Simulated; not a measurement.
# Co2BeGa, PBE: a self-consistent calculation at fixed positions

Program: an electronic-structure code (development build), plane waves with its own PAW datasets. The cell is a known structure type with other elements put in, then strained and with its atoms displaced. It was generated, and needn't be a real material.

## Input

Lengths are in Å, energies in eV and positions fractional. Keys for the starting density, mixing and convergence are left out.

```yaml
crystal:
  lattice:
    - [-0.020712, 2.7029, 2.831333]
    - [2.705037, -0.10213, 2.912751]
    - [2.611875, 2.691157, -0.008969]
  atoms:
    - { symbol: Co, position: [0.23614, 0.299573, 0.211514] }
    - { symbol: Co, position: [0.760687, 0.768369, 0.714474] }
    - { symbol: Be, position: [0.019178, 0.005991, 0.941948] }
    - { symbol: Ga, position: [0.529268, 0.458662, 0.52184] }
kpoints:
  mp_grid: { grid: [6, 6, 6], shift: [0.0, 0.0, 0.5] }
magnetization:
  spin_polarized: false
scf:
  occupations: { method: gaussian, width: 0.0234 }
  lower_state_search: "off"
hamiltonian:
  pseudopotentials: { kind: paw }
  xc: pbe
basis:
  ecutwfc: 420
```

## Result

- Free energy: -14128.5256 eV per cell, -3532.1314 eV per atom (its zero depends on the PAW datasets)
- Energy extrapolated to zero smearing: -14128.5253 eV per cell
- Valence electrons: 49
- k-points at the start of the run: 108
- Spin: not polarised

Electrons near each atom are the smooth valence density's integral over a sphere (radii in Å: Co 1.39, Be 1.31, Ga 1.40). The spheres may overlap, only waves up to 11 Å⁻¹ are summed, and the values aren't ionic charges.

| Atom | Electrons |
|---|---|
| Co 1 | 17.13 |
| Co 2 | 17.04 |
| Be 3 | 2.22 |
| Ga 4 | 12.87 |

Long-wave Fourier components of the smooth valence density, as its integral over the cell times exp(-iG·r), in electrons:

| h k l | d, Å | Re | Im |
|---|---|---|---|
| 0 1 0 | 3.295 | -11.0 | -1.93 |
| 1 0 0 | 3.172 | -6.52 | 1.65 |
| 0 0 1 | 3.145 | -8.38 | 1.58 |
| 1 1 1 | 3.135 | -8.35 | 0.74 |
| 1 1 0 | 2.875 | -14.8 | 5.62 |
| 1 0 1 | 2.745 | -14.6 | -8.42 |
| 0 1 1 | 2.666 | -14.7 | 0.76 |
| 0 1 -1 | 2.017 | 23.7 | -5.58 |
| 1 2 1 | 1.980 | 25.2 | -2.08 |
| 2 1 1 | 1.955 | 25.3 | -0.92 |
| 1 -1 0 | 1.954 | 24.1 | 1.16 |
| 1 0 -1 | 1.931 | 24.7 | -4.40 |
| 1 1 2 | 1.874 | 23.8 | 3.36 |
| 1 2 0 | 1.749 | -4.03 | -2.83 |

This state isn't known to be the ground state.
